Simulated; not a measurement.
# ErNi2In, PBE: a self-consistent calculation at fixed positions

Program: an electronic-structure code (development build), plane waves with its own PAW datasets. The cell is a known structure type with other elements put in, then strained and with its atoms displaced. It was generated, and needn't be a real material.

## Input

Lengths are in Å, energies in eV and positions fractional. Keys for the starting density, mixing and convergence are left out.

```yaml
crystal:
  lattice:
    - [0.05675, 3.039212, 3.006157]
    - [3.252192, -0.148163, 3.21107]
    - [3.175527, 3.16746, -0.071498]
  atoms:
    - { symbol: Er, position: [0.480372, 0.482547, 0.493986] }
    - { symbol: Ni, position: [0.317917, 0.159194, 0.281257] }
    - { symbol: Ni, position: [0.57028, 0.825268, 0.851163] }
    - { symbol: In, position: [0.991803, 0.941184, 0.018389] }
kpoints:
  mp_grid: { grid: [5, 5, 5], shift: [0.5, 0.5, 0.5] }
magnetization:
  spin_polarized: false
scf:
  occupations: { method: fermi_dirac }
  lower_state_search: "off"
hamiltonian:
  pseudopotentials: { kind: paw }
  xc: pbe
basis:
  ecutwfc: 420
```

## Result

- Free energy: -29362.1327 eV per cell, -7340.5332 eV per atom (its zero depends on the PAW datasets)
- Energy extrapolated to zero smearing: -29361.8343 eV per cell
- Valence electrons: 71
- k-points at the start of the run: 63
- Spin: not polarised

Electrons near each atom are the smooth valence density's integral over a sphere (radii in Å: Er 1.40, Ni 1.38, In 1.40). The spheres may overlap, only waves up to 11 Å⁻¹ are summed, and the values aren't ionic charges.

| Atom | Electrons |
|---|---|
| Er 1 | 20.35 |
| Ni 2 | 17.86 |
| Ni 3 | 18.23 |
| In 4 | 12.14 |

Long-wave Fourier components of the smooth valence density, as its integral over the cell times exp(-iG·r), in electrons:

| h k l | d, Å | Re | Im |
|---|---|---|---|
| 0 1 0 | 3.824 | 6.94 | 2.21 |
| 0 0 1 | 3.703 | -1.59 | -4.28 |
| 1 1 1 | 3.592 | -6.16 | -1.72 |
| 1 0 0 | 3.506 | -26.6 | -8.61 |
| 0 1 1 | 3.183 | 3.38 | 11.7 |
| 1 0 1 | 3.168 | -0.91 | 3.44 |
| 1 1 0 | 3.133 | -3.11 | -3.86 |
| 0 1 -1 | 2.332 | 37.1 | 13.6 |
| 1 2 1 | 2.281 | 35.7 | 8.52 |
| 1 -1 0 | 2.249 | 22.6 | 0.25 |
| 1 1 2 | 2.242 | 36.8 | -4.91 |
| 1 0 -1 | 2.188 | 25.2 | 10.3 |
| 2 1 1 | 2.137 | 29.3 | 11.0 |
| 1 -1 1 | 1.967 | -24.0 | -0.38 |

This state isn't known to be the ground state.
